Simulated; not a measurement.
# Ag2Tb, a composed functional +U: a self-consistent calculation at fixed positions

Program: an electronic-structure code (development build), plane waves with its own PAW datasets. The cell is a crystal's, with a point defect. It was generated, and needn't be a real material.

## Input

Lengths are in Å, energies in eV and positions fractional. Keys for the starting density, mixing and convergence are left out.

```yaml
crystal:
  lattice:
    - [3.641323, 0.005542, -3.61956]
    - [0.011908, 3.640556, 0.006366]
    - [3.646067, 0.018274, 3.624305]
  symmetry: { detect: false, time_reversal: true }
  atoms:
    - { symbol: Ag, position: [0.023003, 0.99077, 0.969182] }
    - { symbol: Ag, position: [0.537107, 0.980403, 0.532728] }
    - { symbol: Tb, position: [0.493892, 0.552509, 0.981148] }
kpoints:
  mp_grid: { grid: [4, 5, 4], shift: [0.0, 0.5, 0.0] }
magnetization:
  spin_polarized: false
scf:
  occupations: { method: methfessel_paxton, width: 0.2799 }
hamiltonian:
  pseudopotentials: { kind: paw }
  xc: { exchange: pbe, correlation: none }
  hubbard:
    projectors: all-electron-ortho-atomic
    sites: [{ species: Tb, l: f, u_eff: 7.49 }]
basis:
  ecutwfc: 420
```

## Result

- Free energy: -24879.6513 eV per cell, -8293.2171 eV per atom (its zero depends on the PAW datasets)
- Energy extrapolated to zero smearing: -24879.6518 eV per cell
- Valence electrons: 57
- k-points at the start of the run: 42
- Spin: not polarised

Electrons near each atom are the smooth valence density's integral over a sphere (radii in Å: Ag 1.40, Tb 1.40). The spheres may overlap, only waves up to 11 Å⁻¹ are summed, and the values aren't ionic charges.

| Atom | Electrons |
|---|---|
| Ag 1 | 17.99 |
| Ag 2 | 18.01 |
| Tb 3 | 16.63 |

Eigenvalues of the Hubbard occupation matrices (for one spin):

- Tb 3 4f: 0.00 0.00 0.09 1.00 1.00 1.00 1.00

Long-wave Fourier components of the smooth valence density, as its integral over the cell times exp(-iG·r), in electrons:

| h k l | d, Å | Re | Im |
|---|---|---|---|
| 0 0 1 | 5.141 | 15.2 | 8.33 |
| 1 0 0 | 5.134 | -15.0 | 0.80 |
| 1 0 1 | 3.644 | 14.2 | -7.47 |
| 0 1 0 | 3.640 | 16.1 | 6.82 |
| 1 0 -1 | 3.622 | 14.6 | -4.00 |
| 0 1 1 | 2.981 | -11.4 | 6.57 |
| 1 1 0 | 2.973 | 10.9 | -3.02 |
| 1 -1 0 | 2.967 | 11.1 | 5.91 |
| 0 1 -1 | 2.961 | -9.60 | -0.81 |
| 1 1 1 | 2.584 | 31.6 | -4.02 |
| 1 -1 -1 | 2.572 | 31.0 | -3.44 |
| 0 0 2 | 2.570 | 30.3 | 2.11 |
| 2 0 0 | 2.567 | 30.6 | -7.38 |
| 1 -1 1 | 2.567 | 29.3 | -1.34 |

This state isn't known to be the ground state.
